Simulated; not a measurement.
# Tl3S6Cr3, r2SCAN: a self-consistent calculation at fixed positions

Program: an electronic-structure code (development build), plane waves with its own PAW datasets. The cell is a slab in vacuum. It was generated, and needn't be a real material.

## Input

Lengths are in Å, energies in eV and positions fractional. Keys for the starting density, mixing and convergence are left out.

```yaml
crystal:
  lattice:
    - [3.553118, 0.0, 0.0]
    - [-1.765095, -3.172852, 0.0]
    - [0.0, 0.0, 36.89754314]
  atoms:
    - { symbol: Tl, position: [0.879004, 0.043937, 0.23036764] }
    - { symbol: Tl, position: [0.27126, 0.81315, 0.43446384] }
    - { symbol: Tl, position: [0.640307, 0.395039, 0.63086696] }
    - { symbol: S, position: [0.953432, 0.117517, 0.36413858] }
    - { symbol: S, position: [0.353057, 0.712461, 0.5706513] }
    - { symbol: S, position: [0.591101, 0.330072, 0.76963236] }
    - { symbol: Cr, position: [0.270853, 0.72407, 0.3314596] }
    - { symbol: Cr, position: [0.646752, 0.385334, 0.52868581] }
    - { symbol: Cr, position: [0.00805, 0.987508, 0.73750557] }
    - { symbol: S, position: [0.599681, 0.373569, 0.30142968] }
    - { symbol: S, position: [0.820213, 0.960968, 0.49772252] }
    - { symbol: S, position: [0.386495, 0.632211, 0.70521895] }
kpoints:
  mp_grid: { grid: [6, 6, 1], shift: [0.0, 0.0, 0.0] }
magnetization:
  spin_polarized: false
scf:
  occupations: { method: cold, width: 0.0524 }
  lower_state_search: "off"
hamiltonian:
  pseudopotentials: { kind: paw }
  xc: r2scan
efield:
  axis: 3
  dipole_correction: true
  amplitude: -0.144
basis:
  ecutwfc: 500
```

## Result

- Free energy: -49960.4231 eV per cell, -4163.3686 eV per atom (its zero depends on the PAW datasets)
- Energy extrapolated to zero smearing: -49960.4229 eV per cell
- Valence electrons: 117
- k-points at the start of the run: 20
- Spin: not polarised

Electrons near each atom are the smooth valence density's integral over a sphere (radii in Å: Tl 1.40, S 1.32, Cr 1.40). The spheres may overlap, only waves up to 11 Å⁻¹ are summed, and the values aren't ionic charges.

| Atom | Electrons |
|---|---|
| Tl 1 | 11.16 |
| Tl 2 | 11.19 |
| Tl 3 | 11.18 |
| S 4 | 5.39 |
| S 5 | 5.28 |
| S 6 | 5.35 |
| Cr 7 | 13.54 |
| Cr 8 | 13.39 |
| Cr 9 | 13.53 |
| S 10 | 5.43 |
| S 11 | 5.51 |
| S 12 | 5.40 |

Long-wave Fourier components of the smooth valence density, as its integral over the cell times exp(-iG·r), in electrons:

| h k l | d, Å | Re | Im |
|---|---|---|---|
| 0 0 1 | 36.898 | -58.8 | -0.30 |
| 0 0 2 | 18.449 | -19.1 | 1.63 |
| 0 0 3 | 12.299 | 10.9 | -1.81 |
| 0 0 4 | 9.224 | 22.1 | -6.67 |
| 0 0 5 | 7.380 | -8.76 | 17.8 |
| 0 0 6 | 6.150 | -5.74 | -9.22 |
| 0 0 7 | 5.271 | -9.33 | -13.7 |
| 0 0 8 | 4.612 | 9.04 | 10.5 |
| 0 0 9 | 4.100 | 14.5 | 24.3 |
| 0 0 10 | 3.690 | -18.3 | -41.3 |
| 0 0 11 | 3.354 | 1.75 | 18.4 |
| 0 1 0 | 3.173 | 3.68 | 3.35 |
| 0 1 1 | 3.161 | 15.4 | -9.90 |
| 0 1 -1 | 3.161 | -1.75 | 1.82 |

This state isn't known to be the ground state.
